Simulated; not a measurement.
# Ta2O5, PBE with spin-orbit coupling: a self-consistent calculation at fixed positions

Program: an electronic-structure code (development build), plane waves with its own PAW datasets. The cell is strained, with displaced atoms. It was generated, and needn't be a real material.

## Input

Lengths are in Å, energies in eV and positions fractional. Keys for the starting density, mixing and convergence are left out.

```yaml
crystal:
  lattice:
    - [2.62743424, 2.40743898, -0.01608259]
    - [2.57827061, -2.3527711, -0.09532667]
    - [1.9399588, -0.07464416, -5.7061392]
  atoms:
    - { symbol: Ta, position: [0.19474876, 0.21591778, 0.7297771] }
    - { symbol: Ta, position: [0.78185303, 0.78999899, 0.2672691] }
    - { symbol: O, position: [0.34440188, 0.01540075, 0.06360899] }
    - { symbol: O, position: [0.98950498, 0.63233979, 0.92969437] }
    - { symbol: O, position: [0.76538734, 0.38756724, 0.68862481] }
    - { symbol: O, position: [0.59623277, 0.22363247, 0.31840448] }
    - { symbol: O, position: [0.20612459, 0.80376522, 0.50087706] }
kpoints:
  mp_grid: { grid: [5, 5, 3], shift: [0.5, 0.0, 0.5] }
magnetization:
  noncollinear: true
  spin_orbit: true
scf:
  occupations: { method: gaussian, width: 0.0742 }
hamiltonian:
  pseudopotentials: { kind: paw_fr }
  xc: pbe
basis:
  ecutwfc: 420
```

## Result

- Free energy: -22746.5625 eV per cell, -3249.5089 eV per atom (its zero depends on the PAW datasets)
- Energy extrapolated to zero smearing: -22746.5625 eV per cell
- Valence electrons: 56
- k-points at the start of the run: 38
- Spin: spinor wavefunctions, with every site's spin moment under 0.01 μB

Electrons near each atom are the smooth valence density's integral over a sphere (radii in Å: Ta 1.40, O 0.95). The spheres may overlap, only waves up to 11 Å⁻¹ are summed, and the values aren't ionic charges.

| Atom | Electrons |
|---|---|
| Ta 1 | 12.27 |
| Ta 2 | 11.99 |
| O 3 | 5.73 |
| O 4 | 5.74 |
| O 5 | 6.06 |
| O 6 | 6.03 |
| O 7 | 5.80 |

Long-wave Fourier components of the smooth valence density, as its integral over the cell times exp(-iG·r), in electrons:

| h k l | d, Å | Re | Im |
|---|---|---|---|
| 0 0 1 | 5.661 | -2.08 | 0.34 |
| 1 0 0 | 3.464 | 3.95 | -0.55 |
| 0 1 0 | 3.359 | 3.59 | -0.26 |
| 1 0 1 | 3.291 | 11.4 | 6.45 |
| 0 1 1 | 3.287 | 11.0 | -6.00 |
| 0 0 2 | 2.830 | -7.51 | 0.22 |
| 1 0 -1 | 2.704 | -6.36 | -8.55 |
| 0 1 -1 | 2.607 | -7.39 | 7.81 |
| 1 1 1 | 2.591 | -0.47 | 0.36 |
| 0 1 2 | 2.508 | -2.04 | 7.62 |
| 1 0 2 | 2.472 | -2.74 | -8.86 |
| 1 1 0 | 2.446 | -6.05 | -0.69 |
| 1 -1 0 | 2.379 | -3.08 | -12.8 |
| 1 1 2 | 2.276 | -4.01 | -0.76 |

This state isn't known to be the ground state.
